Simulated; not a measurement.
# Ce4Ge4Al2, PBE: a self-consistent calculation at fixed positions

Program: an electronic-structure code (development build), plane waves with its own PAW datasets. The cell is a known structure type with other elements put in, then strained and with its atoms displaced. It was generated, and needn't be a real material.

## Input

Lengths are in Å, energies in eV and positions fractional. Keys for the starting density, mixing and convergence are left out.

```yaml
crystal:
  lattice:
    - [7.290706, -0.07093, -0.056114]
    - [-0.07093, 7.290925, -0.020139]
    - [-0.034305, -0.012312, 4.45614]
  atoms:
    - { symbol: Ce, position: [0.190552, 0.682435, 0.561911] }
    - { symbol: Ce, position: [0.339274, 0.198799, 0.447174] }
    - { symbol: Ce, position: [0.842601, 0.334783, 0.547142] }
    - { symbol: Ce, position: [0.690485, 0.826878, 0.478724] }
    - { symbol: Ge, position: [0.597652, 0.117732, 0.045223] }
    - { symbol: Ge, position: [0.855478, 0.622712, 0.024899] }
    - { symbol: Ge, position: [0.368263, 0.868989, 0.999505] }
    - { symbol: Ge, position: [0.106931, 0.365176, 0.013364] }
    - { symbol: Al, position: [0.004194, 0.991758, 0.96299] }
    - { symbol: Al, position: [0.481623, 0.512929, 0.979963] }
kpoints:
  mp_grid: { grid: [3, 3, 4], shift: [0.5, 0.5, 0.0] }
magnetization:
  spin_polarized: false
scf:
  occupations: { method: fermi_dirac, width: 0.0227 }
  lower_state_search: "off"
hamiltonian:
  pseudopotentials: { kind: paw }
  xc: pbe
basis:
  ecutwfc: 420
```

## Result

- Free energy: -44561.9349 eV per cell, -4456.1935 eV per atom (its zero depends on the PAW datasets)
- Energy extrapolated to zero smearing: -44561.9177 eV per cell
- Valence electrons: 110
- k-points at the start of the run: 19
- Spin: not polarised

Electrons near each atom are the smooth valence density's integral over a sphere (radii in Å: Ce 1.40, Ge 1.40, Al 1.40). The spheres may overlap, only waves up to 11 Å⁻¹ are summed, and the values aren't ionic charges.

| Atom | Electrons |
|---|---|
| Ce 1 | 9.41 |
| Ce 2 | 9.41 |
| Ce 3 | 9.36 |
| Ce 4 | 9.37 |
| Ge 5 | 13.10 |
| Ge 6 | 13.06 |
| Ge 7 | 13.16 |
| Ge 8 | 13.10 |
| Al 9 | 1.85 |
| Al 10 | 1.90 |

Long-wave Fourier components of the smooth valence density, as its integral over the cell times exp(-iG·r), in electrons:

| h k l | d, Å | Re | Im |
|---|---|---|---|
| 0 1 0 | 7.290 | -0.89 | 0.28 |
| 1 0 0 | 7.289 | -1.07 | -0.38 |
| 1 -1 0 | 5.205 | -26.0 | -0.61 |
| 1 1 0 | 5.105 | -29.0 | -2.53 |
| 0 0 1 | 4.456 | 20.0 | -3.88 |
| 1 0 -1 | 3.828 | -3.16 | -5.04 |
| 0 1 -1 | 3.812 | 4.41 | 3.75 |
| 0 1 1 | 3.792 | -2.60 | -2.90 |
| 1 0 1 | 3.776 | 1.51 | 3.39 |
| 0 2 0 | 3.645 | -14.2 | 2.01 |
| 2 0 0 | 3.644 | -9.45 | 3.59 |
| 1 -1 -1 | 3.397 | -12.5 | 0.71 |
| 1 1 -1 | 3.382 | -18.5 | -12.5 |
| 1 -1 1 | 3.373 | -16.8 | -4.02 |

This state isn't known to be the ground state.
